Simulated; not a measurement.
# CuGe7O16, PBE +U: a self-consistent calculation at fixed positions

Program: an electronic-structure code (development build), plane waves with its own PAW datasets. The cell is a crystal's, with a point defect. It was generated, and needn't be a real material.

## Input

Lengths are in Å, energies in eV and positions fractional. Keys for the starting density, mixing and convergence are left out.

```yaml
crystal:
  lattice:
    - [4.37943613, 4.37943613, 0.0]
    - [-4.37943613, 4.37943613, 0.0]
    - [0.0, 0.0, 5.7808557]
  atoms:
    - { symbol: Cu, position: [0.0, 0.0, 0.0], spin: 1.0 }
    - { symbol: Ge, position: [0.0, 0.0, 0.5] }
    - { symbol: Ge, position: [0.5, 0.5, 0.0] }
    - { symbol: Ge, position: [0.5, 0.5, 0.5] }
    - { symbol: Ge, position: [0.5, 0.0, 0.25] }
    - { symbol: Ge, position: [0.5, 0.0, 0.75] }
    - { symbol: Ge, position: [0.0, 0.5, 0.25] }
    - { symbol: Ge, position: [0.0, 0.5, 0.75] }
    - { symbol: O, position: [0.304, 0.0, 0.0] }
    - { symbol: O, position: [0.304, 0.0, 0.5] }
    - { symbol: O, position: [0.804, 0.5, 0.0] }
    - { symbol: O, position: [0.804, 0.5, 0.5] }
    - { symbol: O, position: [0.696, 0.0, 0.0] }
    - { symbol: O, position: [0.696, 0.0, 0.5] }
    - { symbol: O, position: [0.196, 0.5, 0.0] }
    - { symbol: O, position: [0.196, 0.5, 0.5] }
    - { symbol: O, position: [0.5, 0.696, 0.25] }
    - { symbol: O, position: [0.5, 0.696, 0.75] }
    - { symbol: O, position: [0.0, 0.196, 0.25] }
    - { symbol: O, position: [0.0, 0.196, 0.75] }
    - { symbol: O, position: [0.5, 0.304, 0.25] }
    - { symbol: O, position: [0.5, 0.304, 0.75] }
    - { symbol: O, position: [0.0, 0.804, 0.25] }
    - { symbol: O, position: [0.0, 0.804, 0.75] }
kpoints:
  mp_grid: { grid: [3, 3, 3], shift: [0.0, 0.0, 0.0] }
magnetization:
  spin_polarized: true
scf:
  occupations: { method: fermi_dirac }
hamiltonian:
  pseudopotentials: { kind: paw }
  xc: pbe
  hubbard:
    projectors: all-electron-ortho-atomic
    sites: [{ species: Cu, l: d, u_eff: 3.83 }]
basis:
  ecutwfc: 420
total_charge: -2
```

## Result

- Free energy: -45738.1524 eV per cell, -1905.7563 eV per atom (its zero depends on the PAW datasets)
- Energy extrapolated to zero smearing: -45738.1388 eV per cell
- Valence electrons: 215
- k-points at the start of the run: 14 (the crystal's symmetry wasn't imposed)
- Spin: collinear

Electrons near each atom are the smooth valence density's integral over a sphere (radii in Å: Cu 1.40, Ge 1.40, O 0.95). The spheres may overlap, only waves up to 11 Å⁻¹ are summed, and the values aren't ionic charges. The spin moments are the program's own, from other spheres that don't overlap.

| Atom | Electrons | Spin moment, μB |
|---|---|---|
| Cu 1 | 20.26 | 0.71 |
| Ge 2 | 14.58 | 0.00 |
| Ge 3 | 14.58 | 0.00 |
| Ge 4 | 14.60 | 0.00 |
| Ge 5 | 14.61 | 0.00 |
| Ge 6 | 14.61 | 0.00 |
| Ge 7 | 14.60 | 0.00 |
| Ge 8 | 14.60 | 0.00 |
| O 9 | 5.83 | 0.05 |
| O 10 | 5.87 | 0.00 |
| O 11 | 5.87 | 0.00 |
| O 12 | 5.87 | 0.01 |
| O 13 | 5.83 | 0.05 |
| O 14 | 5.87 | 0.00 |
| O 15 | 5.87 | 0.00 |
| O 16 | 5.87 | 0.01 |
| O 17 | 5.87 | 0.00 |
| O 18 | 5.87 | 0.00 |
| O 19 | 5.84 | 0.02 |
| O 20 | 5.83 | 0.08 |
| O 21 | 5.87 | 0.00 |
| O 22 | 5.87 | 0.00 |
| O 23 | 5.83 | 0.08 |
| O 24 | 5.84 | 0.02 |

Eigenvalues of the Hubbard occupation matrices (spin up; spin down):

- Cu 1 3d: 0.98 0.99 0.99 0.99 1.00; 0.39 0.93 0.99 0.99 1.00

Long-wave Fourier components of the smooth valence density, as its integral over the cell times exp(-iG·r), in electrons:

| h k l | d, Å | Re | Im |
|---|---|---|---|
| 0 1 0 | 6.194 | 5.39 | 0.00 |
| 1 0 0 | 6.194 | 5.44 | 0.00 |
| 0 0 1 | 5.781 | 5.31 | 0.00 |
| 1 1 0 | 4.379 | 5.21 | 0.00 |
| 1 -1 0 | 4.379 | 5.21 | 0.00 |
| 1 0 1 | 4.226 | 5.15 | 0.00 |
| 1 0 -1 | 4.226 | 5.15 | 0.00 |
| 0 1 1 | 4.226 | 5.32 | 0.00 |
| 0 1 -1 | 4.226 | 5.42 | 0.00 |
| 1 1 1 | 3.491 | 5.04 | 0.00 |
| 1 1 -1 | 3.491 | 5.13 | 0.00 |
| 1 -1 1 | 3.491 | 5.13 | 0.00 |
| 1 -1 -1 | 3.491 | 5.04 | 0.00 |
| 0 2 0 | 3.097 | 89.8 | 0.00 |

This state isn't known to be the ground state.
